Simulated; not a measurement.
# La3Mg3Au2Ni, a composed functional: a self-consistent calculation at fixed positions

Program: an electronic-structure code (development build), plane waves with its own PAW datasets. The cell is a crystal's, with a point defect. It was generated, and needn't be a real material.

## Input

Lengths are in Å, energies in eV and positions fractional. Keys for the starting density, mixing and convergence are left out.

```yaml
crystal:
  lattice:
    - [7.181189, -0.090744, 0.108456]
    - [-3.669181, 6.603997, -0.076389]
    - [0.059178, -0.013962, 4.297106]
  atoms:
    - { symbol: La, position: [0.598493, 0.998489, 0.972491] }
    - { symbol: La, position: [0.397658, 0.395979, 0.027849] }
    - { symbol: La, position: [0.015846, 0.578422, 0.9957] }
    - { symbol: Mg, position: [0.2423, 5.4e-05, 0.519416] }
    - { symbol: Mg, position: [0.751766, 0.749315, 0.538781] }
    - { symbol: Mg, position: [0.015532, 0.235779, 0.46452] }
    - { symbol: Au, position: [0.380873, 0.678287, 0.498749] }
    - { symbol: Ni, position: [0.653994, 0.344858, 0.510483] }
    - { symbol: Au, position: [0.973047, 0.978653, 0.037678] }
kpoints:
  mp_grid: { grid: [3, 3, 4], shift: [0.0, 0.5, 0.5] }
magnetization:
  spin_polarized: false
scf:
  occupations: { method: gaussian, width: 0.0112 }
  lower_state_search: "off"
hamiltonian:
  pseudopotentials: { kind: paw }
  xc: { exchange: r2scan, correlation: pbesol }
basis:
  ecutwfc: 500
```

## Result

- Free energy: -56816.8581 eV per cell, -6312.9842 eV per atom (its zero depends on the PAW datasets)
- Energy extrapolated to zero smearing: -56816.8581 eV per cell
- Valence electrons: 119
- k-points at the start of the run: 18
- Spin: not polarised

Electrons near each atom are the smooth valence density's integral over a sphere (radii in Å: La 1.40, Mg 1.40, Au 1.40, Ni 1.38). The spheres may overlap, only waves up to 11 Å⁻¹ are summed, and the values aren't ionic charges.

| Atom | Electrons |
|---|---|
| La 1 | 8.32 |
| La 2 | 8.30 |
| La 3 | 8.24 |
| Mg 4 | 9.04 |
| Mg 5 | 9.26 |
| Mg 6 | 9.14 |
| Au 7 | 18.09 |
| Ni 8 | 17.48 |
| Au 9 | 18.11 |

Long-wave Fourier components of the smooth valence density, as its integral over the cell times exp(-iG·r), in electrons:

| h k l | d, Å | Re | Im |
|---|---|---|---|
| 0 1 0 | 6.557 | 4.05 | 2.60 |
| 1 -1 0 | 6.362 | 10.9 | 2.47 |
| 1 0 0 | 6.232 | -0.98 | 3.35 |
| 0 0 1 | 4.296 | -21.1 | -1.27 |
| 1 -2 0 | 3.775 | 29.6 | -2.64 |
| 1 1 0 | 3.693 | 25.8 | -4.96 |
| 1 -1 1 | 3.608 | 12.8 | -0.99 |
| 0 1 -1 | 3.603 | 18.4 | 2.63 |
| 2 -1 0 | 3.589 | 26.4 | 4.17 |
| 0 1 1 | 3.583 | 12.6 | -0.17 |
| 1 0 1 | 3.574 | 17.7 | -5.60 |
| 1 -1 -1 | 3.514 | 6.08 | 6.33 |
| 1 0 -1 | 3.501 | 22.4 | 4.50 |
| 0 2 0 | 3.279 | 0.08 | 5.99 |

This state isn't known to be the ground state.
